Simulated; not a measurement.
# Y2F4Cu2, a composed functional: a self-consistent calculation at fixed positions

Program: an electronic-structure code (development build), plane waves with its own PAW datasets. The cell is a known structure type with other elements put in, then strained and with its atoms displaced. It was generated, and needn't be a real material.

## Input

Lengths are in Å, energies in eV and positions fractional. Keys for the starting density, mixing and convergence are left out.

```yaml
crystal:
  lattice:
    - [1.774345, 3.088651, 0.030732]
    - [-1.776424, 3.089852, 0.03516]
    - [-0.014268, 0.122589, 11.52822]
  atoms:
    - { symbol: "Y", position: [0.980038, 0.035716, 0.003453] }
    - { symbol: "Y", position: [0.996941, 0.017947, 0.511851] }
    - { symbol: F, position: [0.347403, 0.309577, 0.109086] }
    - { symbol: F, position: [0.683754, 0.645979, 0.59467] }
    - { symbol: F, position: [0.341465, 0.308453, 0.420028] }
    - { symbol: F, position: [0.677012, 0.669168, 0.917069] }
    - { symbol: Cu, position: [0.332261, 0.358179, 0.25588] }
    - { symbol: Cu, position: [0.642879, 0.658486, 0.751245] }
kpoints:
  mp_grid: { grid: [6, 6, 2], shift: [0.0, 0.0, 0.5] }
magnetization:
  spin_polarized: false
scf:
  occupations: { method: fermi_dirac }
  lower_state_search: "off"
hamiltonian:
  pseudopotentials: { kind: paw }
  xc: { exchange: r2scan, correlation: pbe }
basis:
  ecutwfc: 500
```

## Result

- Free energy: -24220.2497 eV per cell, -3027.5312 eV per atom (its zero depends on the PAW datasets)
- Energy extrapolated to zero smearing: -24220.1395 eV per cell
- Valence electrons: 88
- k-points at the start of the run: 36
- Spin: not polarised

Electrons near each atom are the smooth valence density's integral over a sphere (radii in Å: Y 1.40, F 0.96, Cu 1.40). The spheres may overlap, only waves up to 11 Å⁻¹ are summed, and the values aren't ionic charges.

| Atom | Electrons |
|---|---|
| Y 1 | 8.96 |
| Y 2 | 8.99 |
| F 3 | 6.88 |
| F 4 | 6.87 |
| F 5 | 6.83 |
| F 6 | 6.83 |
| Cu 7 | 19.18 |
| Cu 8 | 18.79 |

Long-wave Fourier components of the smooth valence density, as its integral over the cell times exp(-iG·r), in electrons:

| h k l | d, Å | Re | Im |
|---|---|---|---|
| 0 0 1 | 11.526 | -0.94 | 0.19 |
| 0 0 2 | 5.763 | -7.85 | -1.31 |
| 0 0 3 | 3.842 | -0.20 | 1.49 |
| 1 1 0 | 3.089 | -11.3 | -1.61 |
| 0 1 0 | 3.079 | -16.6 | -2.03 |
| 1 0 0 | 3.078 | -16.5 | 0.31 |
| 1 1 1 | 2.999 | 37.3 | 0.54 |
| 0 1 1 | 2.985 | -33.0 | 1.55 |
| 1 0 1 | 2.980 | -34.0 | 1.13 |
| 1 1 -1 | 2.968 | -36.9 | -2.31 |
| 1 0 -1 | 2.967 | 34.0 | 2.38 |
| 0 1 -1 | 2.966 | 34.4 | 0.46 |
| 0 0 4 | 2.882 | 25.1 | -0.80 |
| 1 1 2 | 2.747 | 13.5 | -2.72 |

This state isn't known to be the ground state.
